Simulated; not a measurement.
# Tl2Ge2La, ωPBEh: a self-consistent calculation at fixed positions

Program: an electronic-structure code (development build), plane waves with its own PAW datasets. The cell is a known structure type with other elements put in, at an estimated volume. It was generated, and needn't be a real material.

## Input

Lengths are in Å, energies in eV and positions fractional. Keys for the starting density, mixing and convergence are left out.

```yaml
crystal:
  lattice:
    - [0.0, 4.571335, 0.0]
    - [4.571335, 0.0, 0.0]
    - [2.285667, 2.285667, -5.744637]
  atoms:
    - { symbol: Tl, position: [0.75, 0.25, 0.5] }
    - { symbol: Tl, position: [0.25, 0.75, 0.5] }
    - { symbol: Ge, position: [0.375, 0.375, 0.25] }
    - { symbol: Ge, position: [0.625, 0.625, 0.75] }
    - { symbol: La, position: [0.0, 0.0, 0.0] }
kpoints:
  mp_grid: { grid: [3, 3, 2], shift: [0, 0, 0] }
magnetization:
  spin_polarized: false
scf:
  occupations: { method: fermi_dirac }
hamiltonian:
  pseudopotentials: { kind: paw }
  xc: wpbeh
basis:
  ecutwfc: 420
```

## Result

The hybrid ran on the mesh above. Its free energy and density were then corrected to a 4×4×3 mesh, by adding the change that a PBE run showed between the two meshes.

- Free energy: -37712.2796 eV per cell, -7542.4559 eV per atom (its zero depends on the PAW datasets)
- Valence electrons: 65
- k-points at the start of the run: 8
- Spin: not polarised

Electrons near each atom are the smooth valence density's integral over a sphere (radii in Å: Tl 1.40, Ge 1.40, La 1.40). The spheres may overlap, only waves up to 11 Å⁻¹ are summed, and the values aren't ionic charges.

| Atom | Electrons |
|---|---|
| Tl 1 | 11.57 |
| Tl 2 | 11.57 |
| Ge 3 | 13.00 |
| Ge 4 | 13.00 |
| La 5 | 8.06 |

Long-wave Fourier components of the smooth valence density, as its integral over the cell times exp(-iG·r), in electrons:

| h k l | d, Å | Re | Im |
|---|---|---|---|
| 0 0 1 | 5.745 | -13.5 | 0.00 |
| 0 1 0 | 4.247 | -9.95 | 0.00 |
| 0 1 1 | 4.247 | -9.96 | 0.00 |
| 1 0 0 | 4.247 | -9.95 | 0.00 |
| 1 0 1 | 4.247 | -9.96 | 0.00 |
| 1 1 1 | 3.232 | 9.57 | 0.00 |
| 1 -1 0 | 3.232 | 9.56 | 0.00 |
| 0 1 2 | 2.936 | 17.2 | 0.00 |
| 1 0 2 | 2.936 | 17.2 | 0.00 |
| 0 1 -1 | 2.936 | 17.3 | 0.00 |
| 1 0 -1 | 2.936 | 17.3 | 0.00 |
| 0 0 2 | 2.872 | -2.12 | 0.00 |
| 1 1 0 | 2.817 | 16.4 | 0.00 |
| 1 1 2 | 2.817 | 16.3 | 0.00 |

This state isn't known to be the ground state.
